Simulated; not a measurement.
# Zr4Pd12, a composed functional +U: a self-consistent calculation at fixed positions

Program: an electronic-structure code (development build), plane waves with its own PAW datasets. The cell matches entry 1523504 of the Crystallography Open Database, at 0.969 times its volume per atom.

## Input

Lengths are in Å, energies in eV and positions fractional. Keys for the starting density, mixing and convergence are left out.

```yaml
crystal:
  lattice:
    - [5.55268908, 0.0, 0.0]
    - [-2.77634454, 4.80876528, 0.0]
    - [0.0, 0.0, 9.13739908]
  atoms:
    - { symbol: Zr, position: [0.0, 0.0, 0.0] }
    - { symbol: Zr, position: [0.0, 0.0, 0.5] }
    - { symbol: Zr, position: [0.3333, 0.6667, 0.25] }
    - { symbol: Zr, position: [0.6666, 0.3333, 0.75] }
    - { symbol: Pd, position: [0.833, 0.666, 0.25] }
    - { symbol: Pd, position: [0.167, 0.833, 0.75] }
    - { symbol: Pd, position: [0.334, 0.167, 0.25] }
    - { symbol: Pd, position: [0.167, 0.334, 0.75] }
    - { symbol: Pd, position: [0.833, 0.167, 0.25] }
    - { symbol: Pd, position: [0.666, 0.833, 0.75] }
    - { symbol: Pd, position: [0.5, 0.0, 0.0] }
    - { symbol: Pd, position: [0.5, 0.5, 0.5] }
    - { symbol: Pd, position: [0.0, 0.5, 0.0] }
    - { symbol: Pd, position: [0.5, 0.0, 0.5] }
    - { symbol: Pd, position: [0.5, 0.5, 0.0] }
    - { symbol: Pd, position: [0.0, 0.5, 0.5] }
kpoints:
  mp_grid: { grid: [4, 4, 2], shift: [0.0, 0.0, 0.0] }
magnetization:
  spin_polarized: false
scf:
  occupations: { method: cold, width: 0.0279 }
  lower_state_search: "off"
hamiltonian:
  pseudopotentials: { kind: paw }
  xc: { exchange: b88, correlation: lda }
  hubbard:
    projectors: all-electron-ortho-atomic
    sites: [{ species: Pd, l: d, u_eff: 0.59 }]
basis:
  ecutwfc: 420
```

## Result

- Free energy: -101486.3160 eV per cell, -6342.8948 eV per atom (its zero depends on the PAW datasets)
- Energy extrapolated to zero smearing: -101486.3154 eV per cell
- Valence electrons: 264
- k-points at the start of the run: 14
- Spin: not polarised

Electrons near each atom are the smooth valence density's integral over a sphere (radii in Å: Zr 1.40, Pd 1.40). The spheres may overlap, only waves up to 11 Å⁻¹ are summed, and the values aren't ionic charges.

| Atom | Electrons |
|---|---|
| Zr 1 | 10.17 |
| Zr 2 | 10.17 |
| Zr 3 | 10.17 |
| Zr 4 | 10.17 |
| Pd 5 | 17.60 |
| Pd 6 | 17.60 |
| Pd 7 | 17.60 |
| Pd 8 | 17.60 |
| Pd 9 | 17.60 |
| Pd 10 | 17.60 |
| Pd 11 | 17.59 |
| Pd 12 | 17.59 |
| Pd 13 | 17.59 |
| Pd 14 | 17.59 |
| Pd 15 | 17.59 |
| Pd 16 | 17.59 |

Eigenvalues of the Hubbard occupation matrices (for one spin):

- Pd 5 4d: 0.93 0.93 0.93 0.94 0.95
- Pd 6 4d: 0.93 0.93 0.93 0.94 0.95
- Pd 7 4d: 0.93 0.93 0.93 0.94 0.95
- Pd 8 4d: 0.93 0.93 0.93 0.94 0.95
- Pd 9 4d: 0.93 0.93 0.93 0.94 0.95
- Pd 10 4d: 0.93 0.93 0.93 0.94 0.95
- Pd 11 4d: 0.92 0.93 0.94 0.94 0.96
- Pd 12 4d: 0.92 0.93 0.94 0.94 0.96
- Pd 13 4d: 0.92 0.93 0.94 0.94 0.96
- Pd 14 4d: 0.92 0.93 0.94 0.94 0.96
- Pd 15 4d: 0.92 0.93 0.94 0.94 0.96
- Pd 16 4d: 0.92 0.93 0.94 0.94 0.96

Long-wave Fourier components of the smooth valence density, as its integral over the cell times exp(-iG·r), in electrons:

| h k l | d, Å | Re | Im |
|---|---|---|---|
| 1 0 0 | 4.809 | -6.44 | 0.00 |
| 1 -1 0 | 4.809 | -6.44 | 0.00 |
| 0 1 0 | 4.809 | -6.43 | 0.00 |
| 0 0 2 | 4.569 | -0.03 | 0.00 |
| 1 0 1 | 4.255 | 11.0 | 0.00 |
| 1 0 -1 | 4.255 | -11.0 | 0.00 |
| 1 -1 1 | 4.255 | -11.0 | 0.00 |
| 1 -1 -1 | 4.255 | 11.0 | 0.00 |
| 0 1 1 | 4.255 | -11.0 | 0.00 |
| 0 1 -1 | 4.255 | 11.0 | 0.00 |
| 1 0 2 | 3.312 | -17.9 | 0.00 |
| 1 0 -2 | 3.312 | -17.9 | 0.00 |
| 1 -1 2 | 3.312 | -17.9 | 0.00 |
| 1 -1 -2 | 3.312 | -17.9 | 0.00 |

This state isn't known to be the ground state.
